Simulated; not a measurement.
# Cd2, a composed functional: a self-consistent calculation at fixed positions

Program: an electronic-structure code (development build), plane waves with its own PAW datasets. The cell is a known structure type with other elements put in, at an estimated volume. It was generated, and needn't be a real material.

## Input

Lengths are in Å, energies in eV and positions fractional. Keys for the starting density, mixing and convergence are left out.

```yaml
crystal:
  lattice:
    - [1.649069, 2.856271, 0.0]
    - [-1.649069, 2.856271, 0.0]
    - [0.0, 0.0, 5.167845]
  atoms:
    - { symbol: Cd, position: [0.33333, 0.33334, 0.25] }
    - { symbol: Cd, position: [0.66666, 0.66667, 0.75] }
kpoints:
  mp_grid: { grid: [4, 4, 2], shift: [0, 0, 0] }
magnetization:
  spin_polarized: false
scf:
  occupations: { method: fermi_dirac }
hamiltonian:
  pseudopotentials: { kind: paw }
  xc:
    exchange: pbe
    correlation: pbe
    exx: [{ coeff: 0.262, omega: 0.733 }, { coeff: 0.068 }]
basis:
  ecutwfc: 420
```

## Result

The hybrid ran on the mesh above. Its free energy and density were then corrected to a 6×6×4 mesh, by adding the change that a PBE run showed between the two meshes.

- Free energy: -16515.7725 eV per cell, -8257.8863 eV per atom (its zero depends on the PAW datasets)
- Valence electrons: 40
- k-points at the start of the run: 8
- Spin: not polarised

Electrons near each atom are the smooth valence density's integral over a sphere (radii in Å: Cd 1.40). The spheres may overlap, only waves up to 11 Å⁻¹ are summed, and the values aren't ionic charges.

| Atom | Electrons |
|---|---|
| Cd 1 | 18.64 |
| Cd 2 | 18.64 |

Long-wave Fourier components of the smooth valence density, as its integral over the cell times exp(-iG·r), in electrons:

| h k l | d, Å | Re | Im |
|---|---|---|---|
| 0 1 0 | 2.856 | -13.0 | 0.00 |
| 1 0 0 | 2.856 | -13.0 | 0.00 |
| 1 1 0 | 2.856 | -13.0 | 0.00 |
| 0 0 2 | 2.584 | -23.9 | 0.00 |
| 0 1 1 | 2.500 | -20.2 | 0.00 |
| 0 1 -1 | 2.500 | 20.2 | 0.00 |
| 1 0 1 | 2.500 | -20.2 | 0.00 |
| 1 0 -1 | 2.500 | 20.2 | 0.00 |
| 1 1 1 | 2.500 | 20.2 | 0.00 |
| 1 1 -1 | 2.500 | -20.2 | 0.00 |
| 0 1 2 | 1.916 | 8.79 | 0.00 |
| 0 1 -2 | 1.916 | 8.79 | 0.00 |
| 1 0 2 | 1.916 | 8.79 | 0.00 |
| 1 0 -2 | 1.916 | 8.79 | 0.00 |

This state isn't known to be the ground state.
